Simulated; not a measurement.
# AgSb2F12, RPBE: a self-consistent calculation at fixed positions

Program: an electronic-structure code (development build), plane waves with its own PAW datasets. The cell matches entry 4027805 of the Crystallography Open Database, at 1.002 times its volume per atom.

## Input

Lengths are in Å, energies in eV and positions fractional. Keys for the starting density, mixing and convergence are left out.

```yaml
crystal:
  lattice:
    - [5.227847, 0.0, 0.0]
    - [2.287033, 4.970077, 0.0]
    - [0.150261, 2.306497, 8.475956]
  atoms:
    - { symbol: Ag, position: [0.5, 0.5, 0.5] }
    - { symbol: Sb, position: [0.73221, 0.01298, 0.234] }
    - { symbol: Sb, position: [0.26779, 0.98702, 0.766] }
    - { symbol: F, position: [0.3479, 0.2279, 0.2258] }
    - { symbol: F, position: [0.6521, 0.7721, 0.7742] }
    - { symbol: F, position: [0.7739, 0.2253, 0.3719] }
    - { symbol: F, position: [0.2261, 0.7747, 0.6281] }
    - { symbol: F, position: [0.6906, 0.773, 0.1338] }
    - { symbol: F, position: [0.3094, 0.227, 0.8662] }
    - { symbol: F, position: [0.7935, 0.2401, 0.0606] }
    - { symbol: F, position: [0.2065, 0.7599, 0.9394] }
    - { symbol: F, position: [0.6922, 0.7728, 0.431] }
    - { symbol: F, position: [0.3078, 0.2272, 0.569] }
    - { symbol: F, position: [0.1209, 0.792, 0.2899] }
    - { symbol: F, position: [0.8791, 0.208, 0.7101] }
kpoints:
  mp_grid: { grid: [4, 4, 2], shift: [0.0, 0.5, 0.5] }
magnetization:
  spin_polarized: false
scf:
  occupations: { method: methfessel_paxton, width: 0.0141 }
  lower_state_search: "off"
hamiltonian:
  pseudopotentials: { kind: paw }
  xc: rpbe
basis:
  ecutwfc: 420
```

## Result

- Free energy: -30306.4734 eV per cell, -2020.4316 eV per atom (its zero depends on the PAW datasets)
- Energy extrapolated to zero smearing: -30306.4734 eV per cell
- Valence electrons: 133
- k-points at the start of the run: 16
- Spin: not polarised

Electrons near each atom are the smooth valence density's integral over a sphere (radii in Å: Ag 1.40, Sb 1.40, F 0.96). The spheres may overlap, only waves up to 11 Å⁻¹ are summed, and the values aren't ionic charges.

| Atom | Electrons |
|---|---|
| Ag 1 | 17.88 |
| Sb 2 | 14.55 |
| Sb 3 | 14.55 |
| F 4 | 6.76 |
| F 5 | 6.76 |
| F 6 | 6.75 |
| F 7 | 6.75 |
| F 8 | 6.77 |
| F 9 | 6.77 |
| F 10 | 6.76 |
| F 11 | 6.76 |
| F 12 | 6.75 |
| F 13 | 6.75 |
| F 14 | 6.77 |
| F 15 | 6.77 |

Long-wave Fourier components of the smooth valence density, as the integral over the cell of the density times exp(-iG·r), in electrons:

| h k l | d, Å | Re | Im |
|---|---|---|---|
| 0 0 1 | 8.476 | -16.2 | 0.00 |
| 0 1 0 | 4.796 | 18.5 | 0.00 |
| 0 1 1 | 4.742 | 14.7 | 0.00 |
| 1 0 0 | 4.727 | -20.0 | 0.00 |
| 1 1 0 | 4.447 | 14.4 | 0.00 |
| 1 0 -1 | 4.310 | -15.4 | 0.00 |
| 0 0 2 | 4.238 | -13.6 | 0.00 |
| 1 1 1 | 4.210 | 15.2 | 0.00 |
| 1 0 1 | 3.967 | 42.5 | 0.00 |
| 0 1 -1 | 3.771 | 16.0 | 0.00 |
| 1 1 -1 | 3.712 | -40.2 | 0.00 |
| 0 1 2 | 3.693 | -39.5 | 0.00 |
| 1 1 2 | 3.331 | 16.8 | 0.00 |
| 1 0 -2 | 3.320 | -15.7 | 0.00 |

This state isn't known to be the ground state.
